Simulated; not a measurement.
# Fe2Ti2O6, PBE +U: a self-consistent calculation at fixed positions

Program: an electronic-structure code (development build), plane waves with its own PAW datasets. The cell is a known structure type with other elements put in, at an estimated volume. It was generated, and needn't be a real material.

## Input

Lengths are in Å, energies in eV and positions fractional. Keys for the starting density, mixing and convergence are left out.

```yaml
crystal:
  lattice:
    - [2.46424928, 4.26820435, 0.0]
    - [-2.46424928, 4.26820435, 0.0]
    - [-2.46424928, 1.42273144, 4.51697345]
  atoms:
    - { symbol: Fe, position: [0.35986, 0.28028, 0.07958] }
    - { symbol: Fe, position: [0.64014, 0.71972, 0.92042] }
    - { symbol: Ti, position: [0.1459, 0.7082, 0.4377] }
    - { symbol: Ti, position: [0.8541, 0.2918, 0.5623] }
    - { symbol: O, position: [0.5649, 0.21076, 0.73725] }
    - { symbol: O, position: [0.22434, 0.82765, 0.73725] }
    - { symbol: O, position: [0.94801, 0.48709, 0.73725] }
    - { symbol: O, position: [0.4351, 0.78924, 0.26275] }
    - { symbol: O, position: [0.77566, 0.17235, 0.26275] }
    - { symbol: O, position: [0.05199, 0.51291, 0.26275] }
kpoints:
  mp_grid: { grid: [5, 5, 4], shift: [0.0, 0.0, 0.0] }
magnetization:
  spin_polarized: true
scf:
  occupations: { method: gaussian, width: 0.0217 }
hamiltonian:
  pseudopotentials: { kind: paw }
  xc: pbe
  hubbard:
    projectors: all-electron-ortho-atomic
    sites:
      - { species: Fe, l: d, u_eff: 1.51 }
      - { species: Ti, l: d, u_eff: 1.63 }
basis:
  ecutwfc: 420
```

## Result

- Free energy: -17366.9618 eV per cell, -1736.6962 eV per atom (its zero depends on the PAW datasets)
- Energy extrapolated to zero smearing: -17366.9618 eV per cell
- Valence electrons: 92
- k-points at the start of the run: 51 (the crystal's symmetry wasn't imposed)
- Spin: collinear
- Total spin moment of the cell: about 8.0 μB

Electrons near each atom are the smooth valence density's integral over a sphere (radii in Å: Fe 1.40, Ti 1.40, O 0.95). The spheres may overlap, only waves up to 11 Å⁻¹ are summed, and the values aren't ionic charges. The spin moments are the program's own, from other spheres that don't overlap.

| Atom | Electrons | Spin moment, μB |
|---|---|---|
| Fe 1 | 15.87 | 3.25 |
| Fe 2 | 15.88 | 3.24 |
| Ti 3 | 12.65 | 0.08 |
| Ti 4 | 12.65 | 0.08 |
| O 5 | 5.85 | 0.06 |
| O 6 | 5.85 | 0.08 |
| O 7 | 5.85 | 0.07 |
| O 8 | 5.85 | 0.08 |
| O 9 | 5.84 | 0.06 |
| O 10 | 5.85 | 0.07 |

Long-wave Fourier components of the smooth valence density, as its integral over the cell times exp(-iG·r), in electrons:

| h k l | d, Å | Re | Im |
|---|---|---|---|
| 0 0 1 | 4.517 | 3.99 | 0.01 |
| 1 1 0 | 4.071 | -3.91 | 0.04 |
| 0 1 1 | 4.071 | -3.90 | 0.03 |
| 1 0 0 | 4.071 | -3.87 | 0.00 |
| 0 1 0 | 3.611 | -11.7 | -0.05 |
| 1 0 -1 | 3.611 | -11.7 | 0.00 |
| 1 1 1 | 3.611 | -11.7 | -0.06 |
| 1 1 -1 | 2.654 | -28.8 | 0.05 |
| 0 1 2 | 2.654 | -28.8 | 0.06 |
| 1 0 1 | 2.654 | -28.7 | 0.01 |
| 1 -1 -1 | 2.464 | 20.9 | 0.00 |
| 1 2 1 | 2.464 | 21.0 | -0.01 |
| 2 1 0 | 2.464 | 20.9 | 0.00 |
| 0 1 -1 | 2.288 | 3.30 | -0.09 |

This state isn't known to be the ground state.
